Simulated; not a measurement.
# Ca2Cl2F2, a composed functional: a self-consistent calculation at fixed positions

Program: an electronic-structure code (development build), plane waves with its own PAW datasets. The cell is strained, with displaced atoms. It was generated, and needn't be a real material.

## Input

Lengths are in Å, energies in eV and positions fractional. Keys for the starting density, mixing and convergence are left out.

```yaml
crystal:
  lattice:
    - [4.061833, 0.105768, 0.036466]
    - [0.105768, 3.799971, -0.196599]
    - [0.063848, -0.344225, 6.824296]
  atoms:
    - { symbol: Ca, position: [0.26265, 0.243367, 0.193237] }
    - { symbol: Ca, position: [0.753306, 0.757051, 0.799842] }
    - { symbol: Cl, position: [0.283454, 0.238255, 0.639016] }
    - { symbol: Cl, position: [0.728229, 0.758269, 0.363472] }
    - { symbol: F, position: [0.758909, 0.281532, 0.993544] }
    - { symbol: F, position: [0.290875, 0.719527, 0.988255] }
kpoints:
  mp_grid: { grid: [5, 5, 3], shift: [0.5, 0.5, 0.5] }
magnetization:
  spin_polarized: false
scf:
  occupations: { method: fermi_dirac }
  lower_state_search: "off"
hamiltonian:
  pseudopotentials: { kind: paw }
  xc:
    exchange: { pbe: { weight: 1.0, kappa: 1.185, mu: 0.2311 } }
    correlation: { pbe: { weight: 1.0, beta: 0.0641 } }
basis:
  ecutwfc: 420
```

## Result

- Free energy: -7451.1921 eV per cell, -1241.8654 eV per atom (its zero depends on the PAW datasets)
- Energy extrapolated to zero smearing: -7451.1921 eV per cell
- Valence electrons: 48
- k-points at the start of the run: 38
- Spin: not polarised

Electrons near each atom are the smooth valence density's integral over a sphere (radii in Å: Ca 1.40, Cl 1.28, F 0.96). The spheres may overlap, only waves up to 11 Å⁻¹ are summed, and the values aren't ionic charges.

| Atom | Electrons |
|---|---|
| Ca 1 | 8.37 |
| Ca 2 | 8.44 |
| Cl 3 | 6.29 |
| Cl 4 | 6.28 |
| F 5 | 6.74 |
| F 6 | 6.75 |

Long-wave Fourier components of the smooth valence density, as its integral over the cell times exp(-iG·r), in electrons:

| h k l | d, Å | Re | Im |
|---|---|---|---|
| 0 0 1 | 6.796 | 11.0 | 0.98 |
| 1 0 0 | 4.057 | -3.35 | 0.29 |
| 0 1 0 | 3.781 | -1.23 | 0.02 |
| 1 0 1 | 3.518 | -5.52 | 0.12 |
| 0 1 -1 | 3.458 | 3.02 | -0.27 |
| 1 0 -1 | 3.449 | 4.79 | -0.38 |
| 0 0 2 | 3.398 | 0.68 | 0.94 |
| 0 1 1 | 3.169 | -7.71 | -0.32 |
| 1 1 0 | 2.845 | -6.70 | -1.00 |
| 1 -1 0 | 2.693 | 6.15 | 0.74 |
| 1 1 -1 | 2.684 | 11.2 | -2.08 |
| 0 1 -2 | 2.667 | 10.0 | 0.07 |
| 1 0 2 | 2.634 | -12.1 | 0.34 |
| 1 -1 1 | 2.582 | -9.65 | 1.02 |

This state isn't known to be the ground state.
